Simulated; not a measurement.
# CoPt2Cr, a composed functional: a self-consistent calculation at fixed positions

Program: an electronic-structure code (development build), plane waves with its own PAW datasets. The cell is strained, with displaced atoms. It was generated, and needn't be a real material.

## Input

Lengths are in Å, energies in eV and positions fractional. Keys for the starting density, mixing and convergence are left out.

```yaml
crystal:
  lattice:
    - [3.672452, 0.018002, 0.028257]
    - [0.018002, 3.932962, -0.057772]
    - [0.027717, -0.056667, 3.644973]
  atoms:
    - { symbol: Co, position: [0.510293, 0.433721, 0.024388] }
    - { symbol: Pt, position: [0.996272, 0.555108, 0.503298] }
    - { symbol: Pt, position: [0.532396, 0.002999, 0.481442] }
    - { symbol: Cr, position: [0.00539, 0.011429, 0.020167] }
kpoints:
  mp_grid: { grid: [5, 5, 5], shift: [0.0, 0.0, 0.0] }
magnetization:
  spin_polarized: false
scf:
  occupations: { method: gaussian, width: 0.0112 }
  lower_state_search: "off"
hamiltonian:
  pseudopotentials: { kind: paw }
  xc: { exchange: { slater: 0.51, b88: 0.49 }, correlation: pbe }
basis:
  ecutwfc: 420
```

## Result

- Free energy: -33131.6133 eV per cell, -8282.9033 eV per atom (its zero depends on the PAW datasets)
- Energy extrapolated to zero smearing: -33131.6130 eV per cell
- Valence electrons: 67
- k-points at the start of the run: 63
- Spin: not polarised

Electrons near each atom are the smooth valence density's integral over a sphere (radii in Å: Co 1.39, Pt 1.40, Cr 1.40). The spheres may overlap, only waves up to 11 Å⁻¹ are summed, and the values aren't ionic charges.

| Atom | Electrons |
|---|---|
| Co 1 | 17.05 |
| Pt 2 | 17.33 |
| Pt 3 | 17.40 |
| Cr 4 | 13.81 |

Long-wave Fourier components of the smooth valence density, as its integral over the cell times exp(-iG·r), in electrons:

| h k l | d, Å | Re | Im |
|---|---|---|---|
| 0 1 0 | 3.931 | -1.28 | -2.27 |
| 1 0 0 | 3.672 | -2.97 | 3.40 |
| 0 0 1 | 3.643 | -1.12 | -4.65 |
| 0 1 -1 | 2.714 | -1.75 | -7.77 |
| 1 1 0 | 2.697 | 1.10 | 8.44 |
| 1 -1 0 | 2.671 | 0.66 | -6.85 |
| 0 1 1 | 2.633 | -3.54 | -9.08 |
| 1 0 1 | 2.607 | -3.06 | 0.33 |
| 1 0 -1 | 2.567 | -3.63 | -3.53 |
| 1 -1 1 | 2.187 | 29.6 | -4.71 |
| 1 1 -1 | 2.177 | 29.9 | 0.52 |
| 1 1 1 | 2.158 | 30.7 | -2.80 |
| 1 -1 -1 | 2.122 | 29.4 | -1.50 |
| 0 2 0 | 1.966 | 23.5 | 1.87 |

This state isn't known to be the ground state.
